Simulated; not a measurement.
# NdBi, a composed functional: a self-consistent calculation at fixed positions

Program: an electronic-structure code (development build), plane waves with its own PAW datasets. The cell is a known structure type with other elements put in, at an estimated volume. It was generated, and needn't be a real material.

## Input

Lengths are in Å, energies in eV and positions fractional. Keys for the starting density, mixing and convergence are left out.

```yaml
crystal:
  lattice:
    - [0.0, 3.267525, 3.267525]
    - [3.267525, 0.0, 3.267525]
    - [3.267525, 3.267525, 0.0]
  atoms:
    - { symbol: Nd, position: [0.0, 0.0, 0.0] }
    - { symbol: Bi, position: [0.5, 0.5, 0.5] }
kpoints:
  mp_grid: { grid: [3, 3, 3], shift: [0, 0, 0] }
magnetization:
  spin_polarized: false
scf:
  occupations: { method: fermi_dirac }
hamiltonian:
  pseudopotentials: { kind: paw }
  xc:
    exchange: pbe
    correlation: pbe
    exx: { coeff: 0.242, omega: 0.107 }
basis:
  ecutwfc: 420
```

## Result

The hybrid ran on the mesh above. Its free energy and density were then corrected to a 5×5×5 mesh, by adding the change that a PBE run showed between the two meshes.

- Free energy: -19732.4377 eV per cell, -9866.2189 eV per atom (its zero depends on the PAW datasets)
- Valence electrons: 29
- Spin: not polarised

Electrons near each atom are the smooth valence density's integral over a sphere (radii in Å: Nd 1.40, Bi 1.40). The spheres may overlap, only waves up to 11 Å⁻¹ are summed, and the values aren't ionic charges.

| Atom | Electrons |
|---|---|
| Nd 1 | 11.44 |
| Bi 2 | 13.06 |

Long-wave Fourier components of the smooth valence density, as its integral over the cell times exp(-iG·r), in electrons:

| h k l | d, Å | Re | Im |
|---|---|---|---|
| 0 1 0 | 3.773 | -1.58 | 0.00 |
| 1 0 0 | 3.773 | -1.58 | 0.00 |
| 1 1 1 | 3.773 | -1.58 | 0.00 |
| 0 0 1 | 3.773 | -1.58 | 0.00 |
| 1 1 0 | 3.268 | 15.9 | 0.00 |
| 0 1 1 | 3.268 | 15.9 | 0.00 |
| 1 0 1 | 3.268 | 15.9 | 0.00 |
| 1 -1 0 | 2.311 | 9.96 | 0.00 |
| 1 2 1 | 2.311 | 9.97 | 0.00 |
| 2 1 1 | 2.311 | 9.97 | 0.00 |
| 0 1 -1 | 2.311 | 9.96 | 0.00 |
| 1 0 -1 | 2.311 | 9.96 | 0.00 |
| 1 1 2 | 2.311 | 9.97 | 0.00 |
| 0 2 1 | 1.970 | -1.04 | 0.00 |

A later search on this cell and these settings reached a lower state, so the state above isn't the ground state.
